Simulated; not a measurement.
# S2Nd2F2, PBE +U with spin-orbit coupling: a self-consistent calculation at fixed positions

Program: an electronic-structure code (development build), plane waves with its own PAW datasets. The cell is a known structure type with other elements put in, then strained and with its atoms displaced. It was generated, and needn't be a real material.

## Input

Lengths are in Å, energies in eV and positions fractional. Keys for the starting density, mixing and convergence are left out.

```yaml
crystal:
  lattice:
    - [2.175515, 3.811153, 0.131693]
    - [-2.274694, 3.868414, 0.206087]
    - [-0.090162, -2.236841, 6.820903]
  atoms:
    - { symbol: S, position: [0.110535, 0.149358, 0.380496] }
    - { symbol: S, position: [0.857613, 0.87433, 0.631348] }
    - { symbol: Nd, position: [0.193141, 0.245005, 0.716443], spin: 3, spin_axis: [-0.01256, -0.31159, 0.95013] }
    - { symbol: Nd, position: [0.767997, 0.734445, 0.268529], spin: 3, spin_axis: [-0.01256, -0.31159, 0.95013] }
    - { symbol: F, position: [0.35005, 0.383374, 0.118316] }
    - { symbol: F, position: [0.628921, 0.649451, 0.889517] }
kpoints:
  mp_grid: { grid: [5, 5, 3], shift: [0.5, 0.5, 0.5] }
magnetization:
  noncollinear: true
  spin_orbit: true
scf:
  occupations: { method: fermi_dirac }
hamiltonian:
  pseudopotentials: { kind: paw_fr }
  xc: pbe
  hubbard:
    sites: [{ species: Nd, l: f, u_eff: 6.03 }]
    projectors: all-electron-ortho-atomic
basis:
  ecutwfc: 420
```

## Result

- Free energy: -18105.0999 eV per cell, -3017.5166 eV per atom (its zero depends on the PAW datasets)
- Energy extrapolated to zero smearing: -18105.0999 eV per cell
- Valence electrons: 54
- k-points at the start of the run: 75
- Spin: spinor wavefunctions
- Total spin moment of the cell: about (-0.3, -0.9, 5.7) μB

Electrons near each atom are the smooth valence density's integral over a sphere (radii in Å: S 1.32, Nd 1.40, F 0.96). The spheres may overlap, only waves up to 11 Å⁻¹ are summed, and the values aren't ionic charges. The spin moments are the program's own, under a smooth weight round each atom that overlaps its neighbours', so an atom can show some of a neighbour's spin and they needn't add up to the total.

| Atom | Electrons | Spin moment (x, y, z), μB |
|---|---|---|
| S 1 | 5.79 | 0.00, 0.00, 0.02 |
| S 2 | 5.69 | 0.00, 0.00, 0.00 |
| Nd 3 | 11.68 | -0.15, -0.37, 2.65 |
| Nd 4 | 11.53 | -0.17, -0.43, 2.65 |
| F 5 | 6.67 | 0.00, 0.00, 0.01 |
| F 6 | 6.67 | 0.00, 0.00, 0.01 |

Eigenvalues of the Hubbard occupation matrices (spin and orbital together):

- Nd 3 4f: 0.00 0.01 0.01 0.01 0.01 0.01 0.01 0.01 0.01 0.03 0.04 1.00 1.00 1.00
- Nd 4 4f: 0.00 0.01 0.01 0.01 0.01 0.01 0.01 0.01 0.01 0.03 0.04 1.00 1.00 1.00

Long-wave Fourier components of the smooth valence density, as the integral over the cell of the density times exp(-iG·r), in electrons:

| h k l | d, Å | Re | Im |
|---|---|---|---|
| 0 0 1 | 6.910 | -1.05 | -0.12 |
| 0 1 0 | 3.871 | -3.79 | 0.41 |
| 1 0 0 | 3.755 | 1.29 | 0.46 |
| 1 1 -1 | 3.704 | -4.13 | 0.40 |
| 1 1 0 | 3.700 | -18.1 | -2.91 |
| 1 0 -1 | 3.554 | -15.3 | -1.15 |
| 0 1 -1 | 3.552 | -15.0 | -0.26 |
| 0 0 2 | 3.455 | -12.8 | -1.43 |
| 0 1 1 | 3.225 | -3.48 | 3.75 |
| 1 0 1 | 3.092 | -4.59 | 1.29 |
| 1 1 -2 | 2.954 | -3.61 | 0.52 |
| 1 1 1 | 2.947 | 7.10 | 0.75 |
| 1 0 -2 | 2.781 | 4.94 | 0.28 |
| 0 1 -2 | 2.735 | 7.37 | -0.45 |

This state isn't known to be the ground state. An open f shell has many self-consistent states, and a run often ends in a higher one.
